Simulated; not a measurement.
# Co2Ge2Ni2, r2SCAN: a self-consistent calculation at fixed positions

Program: an electronic-structure code (development build), plane waves with its own PAW datasets. The cell is a known structure type with other elements put in, then strained and with its atoms displaced. It was generated, and needn't be a real material.

## Input

Lengths are in Å, energies in eV and positions fractional. Keys for the starting density, mixing and convergence are left out.

```yaml
crystal:
  lattice:
    - [3.644315, 0.033588, -0.041938]
    - [0.033588, 3.718319, -0.028557]
    - [-0.069301, -0.047188, 6.149234]
  atoms:
    - { symbol: Co, position: [0.030253, 0.946482, 0.989749] }
    - { symbol: Co, position: [0.465391, 0.475178, 0.991794] }
    - { symbol: Ge, position: [0.978648, 0.483497, 0.833246] }
    - { symbol: Ge, position: [0.461473, 0.997438, 0.176189] }
    - { symbol: Ni, position: [0.040082, 0.477452, 0.311914] }
    - { symbol: Ni, position: [0.475259, 0.969764, 0.645658] }
kpoints:
  mp_grid: { grid: [5, 5, 3], shift: [0.5, 0.0, 0.5] }
magnetization:
  spin_polarized: false
scf:
  occupations: { method: cold, width: 0.0739 }
  lower_state_search: "off"
hamiltonian:
  pseudopotentials: { kind: paw }
  xc: r2scan
basis:
  ecutwfc: 500
```

## Result

- Free energy: -30554.5317 eV per cell, -5092.4219 eV per atom (its zero depends on the PAW datasets)
- Energy extrapolated to zero smearing: -30554.5320 eV per cell
- Valence electrons: 98
- k-points at the start of the run: 38
- Spin: not polarised

Electrons near each atom are the smooth valence density's integral over a sphere (radii in Å: Co 1.39, Ge 1.40, Ni 1.38). The spheres may overlap, only waves up to 11 Å⁻¹ are summed, and the values aren't ionic charges.

| Atom | Electrons |
|---|---|
| Co 1 | 18.08 |
| Co 2 | 17.98 |
| Ge 3 | 14.31 |
| Ge 4 | 14.07 |
| Ni 5 | 17.34 |
| Ni 6 | 17.14 |

Long-wave Fourier components of the smooth valence density, as its integral over the cell times exp(-iG·r), in electrons:

| h k l | d, Å | Re | Im |
|---|---|---|---|
| 0 0 1 | 6.147 | 26.8 | -0.74 |
| 0 1 0 | 3.717 | -0.66 | 2.21 |
| 1 0 0 | 3.643 | -0.01 | -12.8 |
| 0 1 -1 | 3.203 | -1.16 | -5.34 |
| 1 0 -1 | 3.166 | 8.51 | 3.04 |
| 0 1 1 | 3.160 | -7.28 | 7.31 |
| 1 0 1 | 3.104 | -0.53 | -9.13 |
| 0 0 2 | 3.074 | 1.34 | -0.03 |
| 1 1 0 | 2.626 | -19.2 | -1.23 |
| 1 -1 0 | 2.579 | -19.8 | -2.17 |
| 1 1 -1 | 2.438 | 21.2 | 2.18 |
| 1 1 1 | 2.392 | 28.7 | 9.18 |
| 0 1 -2 | 2.387 | 0.16 | 36.3 |
| 1 -1 -1 | 2.383 | 21.3 | -9.82 |

This state isn't known to be the ground state.
